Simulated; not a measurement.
# Ru2Si2Gd2, LDA: a self-consistent calculation at fixed positions

Program: an electronic-structure code (development build), plane waves with its own PAW datasets. The cell is disordered. It was generated, and needn't be a real material.

## Input

Lengths are in Å, energies in eV and positions fractional. Keys for the starting density, mixing and convergence are left out.

```yaml
crystal:
  lattice:
    - [4.683938, 0.029103, -0.78924]
    - [-0.104343, 4.933398, -0.431763]
    - [-0.128904, 0.149122, 5.251093]
  atoms:
    - { symbol: Ru, position: [0.059945, 0.168004, 0.468837] }
    - { symbol: Ru, position: [0.04308, 0.188313, 0.966502] }
    - { symbol: Si, position: [0.558225, 0.120777, 0.039206] }
    - { symbol: Si, position: [0.555487, 0.267088, 0.449924] }
    - { symbol: Gd, position: [0.809764, 0.65582, 0.220062] }
    - { symbol: Gd, position: [0.252513, 0.676726, 0.766427] }
kpoints:
  mp_grid: { grid: [4, 4, 4], shift: [0.5, 0.0, 0.5] }
magnetization:
  spin_polarized: false
scf:
  occupations: { method: methfessel_paxton, width: 0.0281 }
  lower_state_search: "off"
hamiltonian:
  pseudopotentials: { kind: paw }
  xc: lda
basis:
  ecutwfc: 420
```

## Result

- Free energy: -30973.5537 eV per cell, -5162.2590 eV per atom (its zero depends on the PAW datasets)
- Energy extrapolated to zero smearing: -30973.5535 eV per cell
- Valence electrons: 76
- k-points at the start of the run: 32
- Spin: not polarised

Electrons near each atom are the smooth valence density's integral over a sphere (radii in Å: Ru 1.40, Si 1.40, Gd 1.40). The spheres may overlap, only waves up to 11 Å⁻¹ are summed, and the values aren't ionic charges.

| Atom | Electrons |
|---|---|
| Ru 1 | 15.30 |
| Ru 2 | 15.26 |
| Si 3 | 3.74 |
| Si 4 | 3.58 |
| Gd 5 | 16.09 |
| Gd 6 | 16.01 |

Long-wave Fourier components of the smooth valence density, as its integral over the cell times exp(-iG·r), in electrons:

| h k l | d, Å | Re | Im |
|---|---|---|---|
| 0 0 1 | 5.150 | 4.26 | -1.11 |
| 0 1 0 | 4.945 | -1.31 | -3.23 |
| 1 0 0 | 4.663 | 24.8 | -7.45 |
| 1 0 -1 | 3.839 | -23.2 | 5.61 |
| 0 1 -1 | 3.678 | -0.18 | 2.05 |
| 0 1 1 | 3.465 | -3.06 | 3.65 |
| 1 -1 0 | 3.412 | 9.48 | 8.99 |
| 1 1 0 | 3.373 | 1.84 | -16.1 |
| 1 0 1 | 3.169 | 22.2 | -1.39 |
| 1 1 -1 | 3.085 | 3.98 | -19.9 |
| 1 -1 -1 | 2.983 | 12.0 | 16.0 |
| 1 -1 1 | 2.724 | -14.9 | -13.1 |
| 1 1 1 | 2.616 | -7.08 | 17.2 |
| 0 0 2 | 2.575 | -1.21 | 5.10 |

This state isn't known to be the ground state.
